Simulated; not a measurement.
# FeCr, PBE: a self-consistent calculation at fixed positions

Program: an electronic-structure code (development build), plane waves with its own PAW datasets. The cell is a known structure type with other elements put in, at an estimated volume. It was generated, and needn't be a real material.

## Input

Lengths are in Å, energies in eV and positions fractional. Keys for the starting density, mixing and convergence are left out.

```yaml
crystal:
  lattice:
    - [2.5672597, 0.0, 0.0]
    - [0.0, 2.5672597, 0.0]
    - [0.0, 0.0, 3.63065348]
  atoms:
    - { symbol: Fe, position: [0.0, 0.0, 0.0], spin: 3.95, spin_axis: [0.67034, -0.45814, -0.58374] }
    - { symbol: Cr, position: [0.5, 0.5, 0.5], spin: 2.96, spin_axis: [-0.88938, 0.26484, -0.37264] }
kpoints:
  mp_grid: { grid: [7, 7, 5], shift: [0.5, 0.5, 0.5] }
magnetization:
  noncollinear: true
  spin_orbit: false
scf:
  occupations: { method: methfessel_paxton, width: 0.0522 }
hamiltonian:
  pseudopotentials: { kind: paw }
  xc: pbe
basis:
  ecutwfc: 420
```

## Result

The moments were held by a constraint that the input above leaves out: spin_locking {"lock_directions": true}.

- Free energy: -7857.8702 eV per cell, -3928.9351 eV per atom (its zero depends on the PAW datasets)
- Energy extrapolated to zero smearing: -7857.8704 eV per cell
- Valence electrons: 30
- k-points at the start of the run: 30
- Spin: spinor wavefunctions
- Total spin moment of the cell: about (0.4, -0.4, -0.8) μB

Electrons near each atom are the smooth valence density's integral over a sphere (radii in Å: Fe 1.40, Cr 1.40). The spheres may overlap, only waves up to 11 Å⁻¹ are summed, and the values aren't ionic charges. The spin moments are the program's own, under a smooth weight round each atom that overlaps its neighbours', so an atom can show some of a neighbour's spin and they needn't add up to the total.

| Atom | Electrons | Spin moment (x, y, z), μB |
|---|---|---|
| Fe 1 | 16.04 | 0.72, -0.50, -0.64 |
| Cr 2 | 13.75 | -0.29, 0.08, -0.14 |

Long-wave Fourier components of the smooth valence density, as the integral over the cell of the density times exp(-iG·r), in electrons:

| h k l | d, Å | Re | Im |
|---|---|---|---|
| 0 0 1 | 3.631 | 2.09 | 0.00 |
| 0 1 0 | 2.567 | 2.01 | 0.00 |
| 1 0 0 | 2.567 | 2.01 | 0.00 |
| 0 1 1 | 2.096 | 15.6 | 0.00 |
| 0 1 -1 | 2.096 | 15.6 | 0.00 |
| 1 0 1 | 2.096 | 15.6 | 0.00 |
| 1 0 -1 | 2.096 | 15.6 | 0.00 |
| 1 1 0 | 1.815 | 13.3 | 0.00 |
| 1 -1 0 | 1.815 | 13.3 | 0.00 |
| 0 0 2 | 1.815 | 13.4 | 0.00 |
| 1 1 1 | 1.624 | 1.57 | 0.00 |
| 1 1 -1 | 1.624 | 1.57 | 0.00 |
| 1 -1 1 | 1.624 | 1.57 | 0.00 |
| 1 -1 -1 | 1.624 | 1.57 | 0.00 |
